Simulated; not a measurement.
# LiP3, PBE: a self-consistent calculation at fixed positions

Program: an electronic-structure code (development build), plane waves with its own PAW datasets. The cell is a known structure type with other elements put in, then strained and with its atoms displaced. It was generated, and needn't be a real material.

## Input

Lengths are in Å, energies in eV and positions fractional. Keys for the starting density, mixing and convergence are left out.

```yaml
crystal:
  lattice:
    - [-1.998026, 3.159885, 3.363247]
    - [3.935879, 0.043254, -0.076389]
    - [2.067887, 3.23032, -3.389038]
  atoms:
    - { symbol: Li, position: [0.520049, 0.513018, 0.491005] }
    - { symbol: P, position: [0.010635, 0.01898, 0.977569] }
    - { symbol: P, position: [0.109495, 0.87361, 0.37009] }
    - { symbol: P, position: [0.644406, 0.882642, 0.896701] }
kpoints:
  mp_grid: { grid: [4, 5, 4], shift: [0.0, 0.5, 0.0] }
magnetization:
  spin_polarized: false
scf:
  occupations: { method: cold, width: 0.0154 }
  lower_state_search: "off"
hamiltonian:
  pseudopotentials: { kind: paw }
  xc: pbe
basis:
  ecutwfc: 420
```

## Result

- Free energy: -2467.8072 eV per cell, -616.9518 eV per atom (its zero depends on the PAW datasets)
- Energy extrapolated to zero smearing: -2467.8072 eV per cell
- Valence electrons: 18
- k-points at the start of the run: 42
- Spin: not polarised

Electrons near each atom are the smooth valence density's integral over a sphere (radii in Å: Li 1.40, P 1.39). The spheres may overlap, only waves up to 11 Å⁻¹ are summed, and the values aren't ionic charges.

| Atom | Electrons |
|---|---|
| Li 1 | 2.55 |
| P 2 | 5.63 |
| P 3 | 4.75 |
| P 4 | 5.02 |

Long-wave Fourier components of the smooth valence density, as its integral over the cell times exp(-iG·r), in electrons:

| h k l | d, Å | Re | Im |
|---|---|---|---|
| 0 0 1 | 4.632 | 1.29 | -0.12 |
| 1 0 0 | 4.597 | 1.48 | 0.60 |
| 1 -1 -1 | 3.447 | 3.44 | 3.45 |
| 0 1 1 | 3.382 | 4.68 | 0.00 |
| 1 0 -1 | 3.336 | 3.92 | 3.67 |
| 0 1 0 | 3.332 | 3.43 | 2.90 |
| 1 -1 0 | 3.317 | 4.44 | 0.06 |
| 1 0 1 | 3.195 | -0.13 | 0.30 |
| 1 -1 -2 | 2.421 | 2.63 | -0.20 |
| 2 -1 -1 | 2.387 | 2.47 | -0.15 |
| 0 1 2 | 2.370 | -1.72 | 1.45 |
| 1 1 0 | 2.332 | 2.44 | -0.10 |
| 1 1 1 | 2.323 | -1.90 | -0.70 |
| 0 1 -1 | 2.319 | 2.47 | -0.26 |

This state isn't known to be the ground state.
